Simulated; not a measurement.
# CaTl, r2SCAN: a self-consistent calculation at fixed positions

Program: an electronic-structure code (development build), plane waves with its own PAW datasets. The cell matches entry 9008809 of the Crystallography Open Database, at 1.045 times its volume per atom.

## Input

Lengths are in Å, energies in eV and positions fractional. Keys for the starting density, mixing and convergence are left out.

```yaml
crystal:
  lattice:
    - [3.90348492, 0.0, 0.0]
    - [0.0, 3.90348492, 0.0]
    - [0.0, 0.0, 3.90348492]
  atoms:
    - { symbol: Ca, position: [0.0, 0.0, 0.0] }
    - { symbol: Tl, position: [0.5, 0.5, 0.5] }
kpoints:
  mp_grid: { grid: [5, 5, 5], shift: [0.5, 0.5, 0.5] }
magnetization:
  spin_polarized: false
scf:
  occupations: { method: fermi_dirac }
  lower_state_search: "off"
hamiltonian:
  pseudopotentials: { kind: paw }
  xc: r2scan
basis:
  ecutwfc: 500
```

## Result

- Free energy: -13281.3331 eV per cell, -6640.6666 eV per atom (its zero depends on the PAW datasets)
- Energy extrapolated to zero smearing: -13281.3118 eV per cell
- Valence electrons: 23
- k-points at the start of the run: 10
- Spin: not polarised

Electrons near each atom are the smooth valence density's integral over a sphere (radii in Å: Ca 1.40, Tl 1.40). The spheres may overlap, only waves up to 11 Å⁻¹ are summed, and the values aren't ionic charges.

| Atom | Electrons |
|---|---|
| Ca 1 | 8.37 |
| Tl 2 | 11.34 |

Long-wave Fourier components of the smooth valence density, as its integral over the cell times exp(-iG·r), in electrons:

| h k l | d, Å | Re | Im |
|---|---|---|---|
| 0 0 1 | 3.904 | -2.10 | 0.00 |
| 0 1 0 | 3.904 | -2.10 | 0.00 |
| 1 0 0 | 3.904 | -2.10 | 0.00 |
| 0 1 1 | 2.760 | 11.4 | 0.00 |
| 0 1 -1 | 2.760 | 11.4 | 0.00 |
| 1 0 1 | 2.760 | 11.4 | 0.00 |
| 1 0 -1 | 2.760 | 11.4 | 0.00 |
| 1 1 0 | 2.760 | 11.4 | 0.00 |
| 1 -1 0 | 2.760 | 11.4 | 0.00 |
| 1 1 1 | 2.254 | -0.35 | 0.00 |
| 1 1 -1 | 2.254 | -0.35 | 0.00 |
| 1 -1 1 | 2.254 | -0.35 | 0.00 |
| 1 -1 -1 | 2.254 | -0.35 | 0.00 |
| 0 0 2 | 1.952 | 7.09 | 0.00 |

This state isn't known to be the ground state.
